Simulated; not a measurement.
# La3NAl, a composed functional: a self-consistent calculation at fixed positions

Program: an electronic-structure code (development build), plane waves with its own PAW datasets. The cell is a known structure type with other elements put in, then strained and with its atoms displaced. It was generated, and needn't be a real material.

## Input

Lengths are in Å, energies in eV and positions fractional. Keys for the starting density, mixing and convergence are left out.

```yaml
crystal:
  lattice:
    - [4.974472, 0.006187, 0.01164]
    - [0.006187, 5.046732, -0.028657]
    - [0.01164, -0.028657, 4.928757]
  atoms:
    - { symbol: La, position: [0.433834, 0.543997, 0.997621] }
    - { symbol: La, position: [0.988425, 0.501341, 0.552196] }
    - { symbol: La, position: [0.477985, 0.044441, 0.563619] }
    - { symbol: "N", position: [0.515929, 0.482852, 0.457285] }
    - { symbol: Al, position: [0.077194, 0.002624, 0.961513] }
kpoints:
  mp_grid: { grid: [4, 4, 4], shift: [0.0, 0.5, 0.0] }
magnetization:
  spin_polarized: false
scf:
  occupations: { method: fermi_dirac }
  lower_state_search: "off"
hamiltonian:
  pseudopotentials: { kind: paw }
  xc: { exchange: { slater: 0.66, rpbe: 0.34 }, correlation: lyp }
basis:
  ecutwfc: 420
```

## Result

- Free energy: -19161.3529 eV per cell, -3832.2706 eV per atom (its zero depends on the PAW datasets)
- Energy extrapolated to zero smearing: -19161.2928 eV per cell
- Valence electrons: 41
- k-points at the start of the run: 32
- Spin: not polarised

Electrons near each atom are the smooth valence density's integral over a sphere (radii in Å: La 1.40, N 1.02, Al 1.40). The spheres may overlap, only waves up to 11 Å⁻¹ are summed, and the values aren't ionic charges.

| Atom | Electrons |
|---|---|
| La 1 | 8.44 |
| La 2 | 8.37 |
| La 3 | 8.44 |
| N 4 | 4.87 |
| Al 5 | 2.09 |

Long-wave Fourier components of the smooth valence density, as its integral over the cell times exp(-iG·r), in electrons:

| h k l | d, Å | Re | Im |
|---|---|---|---|
| 0 1 0 | 5.046 | -10.0 | -0.49 |
| 1 0 0 | 4.974 | -9.51 | -3.90 |
| 0 0 1 | 4.928 | -8.85 | 4.58 |
| 1 1 0 | 3.547 | -0.40 | 0.68 |
| 0 1 -1 | 3.546 | -0.43 | 1.60 |
| 1 -1 0 | 3.538 | -1.23 | -0.55 |
| 1 0 1 | 3.509 | 0.18 | -1.72 |
| 0 1 1 | 3.506 | 0.45 | 4.50 |
| 1 0 -1 | 3.493 | -0.77 | -3.46 |
| 1 -1 1 | 2.890 | 7.19 | 1.28 |
| 1 1 -1 | 2.885 | 7.73 | 3.37 |
| 1 1 1 | 2.873 | 7.53 | -3.35 |
| 1 -1 -1 | 2.859 | 5.96 | 7.66 |
| 0 2 0 | 2.523 | 10.6 | -2.32 |

This state isn't known to be the ground state.
